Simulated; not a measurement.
# O6NaTlDy2Cl2H4, r2SCAN: a self-consistent calculation at fixed positions

Program: an electronic-structure code (development build), plane waves with its own PAW datasets. The cell is a stack of two films. It was generated, and needn't be a real material.

## Input

Lengths are in Å, energies in eV and positions fractional. Keys for the starting density, mixing and convergence are left out.

```yaml
crystal:
  lattice:
    - [6.369558, 0.074072, 0.197788]
    - [-0.041633, -3.376763, 0.059976]
    - [0.300823, -0.162297, 9.690633]
  atoms:
    - { symbol: O, position: [0.75584, 0.481352, 0.065548] }
    - { symbol: O, position: [0.252902, 0.983383, 0.061129] }
    - { symbol: Na, position: [0.418945, 0.465974, 0.195183] }
    - { symbol: Tl, position: [0.926744, 0.988617, 0.192309] }
    - { symbol: Dy, position: [0.943921, 0.994055, 0.758622] }
    - { symbol: Dy, position: [0.86799, 0.489736, 0.355478] }
    - { symbol: Cl, position: [0.272037, 0.486313, 0.728834] }
    - { symbol: Cl, position: [0.546301, 0.990667, 0.398551] }
    - { symbol: O, position: [0.780897, 0.476253, 0.635007] }
    - { symbol: O, position: [0.026599, 0.994957, 0.482437] }
    - { symbol: H, position: [0.65081, 0.475528, 0.639915] }
    - { symbol: H, position: [0.16661, 0.979095, 0.473544] }
    - { symbol: O, position: [0.909432, 0.471424, 0.941888] }
    - { symbol: O, position: [0.610981, 0.981198, 0.868885] }
    - { symbol: H, position: [0.308629, 0.481302, 0.322547] }
    - { symbol: H, position: [0.503289, 0.978357, 0.782228] }
kpoints:
  mp_grid: { grid: [3, 5, 2], shift: [0.5, 0.5, 0.0] }
magnetization:
  spin_polarized: false
scf:
  occupations: { method: gaussian, width: 0.0313 }
hamiltonian:
  pseudopotentials: { kind: paw }
  xc: r2scan
basis:
  ecutwfc: 500
```

## Result

- Free energy: -39809.8531 eV per cell, -2488.1158 eV per atom (its zero depends on the PAW datasets)
- Energy extrapolated to zero smearing: -39809.8478 eV per cell
- Valence electrons: 116
- k-points at the start of the run: 16
- Spin: not polarised

Electrons near each atom are the smooth valence density's integral over a sphere (radii in Å: O 0.95, Na 1.40, Tl 1.40, Dy 1.40, Cl 1.28, H 0.66). The spheres may overlap, only waves up to 11 Å⁻¹ are summed, and the values aren't ionic charges.

| Atom | Electrons |
|---|---|
| O 1 | 5.57 |
| O 2 | 5.34 |
| Na 3 | 8.74 |
| Tl 4 | 11.81 |
| Dy 5 | 17.73 |
| Dy 6 | 18.44 |
| Cl 7 | 6.28 |
| Cl 8 | 6.30 |
| O 9 | 6.02 |
| O 10 | 5.94 |
| H 11 | 1.51 |
| H 12 | 1.26 |
| O 13 | 5.57 |
| O 14 | 5.56 |
| H 15 | 0.63 |
| H 16 | 0.76 |

Long-wave Fourier components of the smooth valence density, as its integral over the cell times exp(-iG·r), in electrons:

| h k l | d, Å | Re | Im |
|---|---|---|---|
| 0 0 1 | 9.672 | -0.65 | -6.54 |
| 1 0 0 | 6.359 | 30.2 | 25.8 |
| 1 0 1 | 5.473 | -3.65 | 0.04 |
| 1 0 -1 | 5.167 | -7.51 | -9.37 |
| 0 0 2 | 4.836 | -21.7 | 7.43 |
| 1 0 2 | 3.971 | -20.4 | 1.66 |
| 1 0 -2 | 3.738 | 3.56 | -8.19 |
| 0 1 0 | 3.374 | 0.82 | -2.32 |
| 0 0 3 | 3.224 | 2.26 | -19.0 |
| 0 1 1 | 3.222 | 3.08 | 15.2 |
| 2 0 0 | 3.179 | 9.20 | 31.7 |
| 0 1 -1 | 3.151 | 5.48 | -15.1 |
| 2 0 1 | 3.078 | 7.11 | -0.16 |
| 1 -1 0 | 3.013 | 7.96 | -8.02 |

This state isn't known to be the ground state.
